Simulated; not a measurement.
# Se, r2SCAN: a self-consistent calculation at fixed positions

Program: an electronic-structure code (development build), plane waves with its own PAW datasets. The system is an isolated atom, molecule or cluster in a periodic box.

## Input

Lengths are in Å, energies in eV and positions fractional. Keys for the starting density, mixing and convergence are left out.

```yaml
crystal:
  lattice:
    - [8.296301, 0.0, 0.0]
    - [0.0, 9.832031, 0.0]
    - [0.0, 0.0, 11.728143]
  atoms:
    - { symbol: Se, position: [0.874628, 0.333165, 0.724564] }
kpoints:
  mp_grid: { grid: [1, 1, 1], shift: [0.0, 0.0, 0.0] }
magnetization:
  spin_polarized: false
scf:
  occupations: { method: fermi_dirac }
  lower_state_search: "off"
hamiltonian:
  pseudopotentials: { kind: paw }
  xc: r2scan
basis:
  ecutwfc: 500
```

## Result

- Free energy: -5474.6270 eV per cell, -5474.6270 eV per atom (its zero depends on the PAW datasets)
- Energy extrapolated to zero smearing: -5474.4360 eV per cell
- Valence electrons: 16
- k-points at the start of the run: 1
- Spin: not polarised

Electrons near each atom are the smooth valence density's integral over a sphere (radii in Å: Se 1.40). The spheres may overlap, only waves up to 11 Å⁻¹ are summed, and the values aren't ionic charges.

| Atom | Electrons |
|---|---|
| Se 1 | 14.47 |

Long-wave Fourier components of the smooth valence density, as its integral over the cell times exp(-iG·r), in electrons:

| h k l | d, Å | Re | Im |
|---|---|---|---|
| 0 0 1 | 11.728 | -2.47 | 15.3 |
| 0 1 0 | 9.832 | -7.63 | -13.2 |
| 1 0 0 | 8.296 | 10.6 | 10.7 |
| 0 1 1 | 7.535 | 13.9 | -5.26 |
| 0 1 -1 | 7.535 | -11.5 | 9.36 |
| 1 0 1 | 6.773 | -11.8 | 8.51 |
| 1 0 -1 | 6.773 | 8.57 | -11.8 |
| 1 1 0 | 6.341 | 3.77 | -13.9 |
| 1 -1 0 | 6.341 | -13.9 | 3.71 |
| 0 0 2 | 5.864 | -13.4 | -4.45 |
| 1 1 1 | 5.578 | 12.8 | 5.77 |
| 1 1 -1 | 5.578 | -13.9 | -1.47 |
| 1 -1 1 | 5.578 | -1.41 | -13.9 |
| 1 -1 -1 | 5.578 | 5.71 | 12.8 |

This state isn't known to be the ground state.
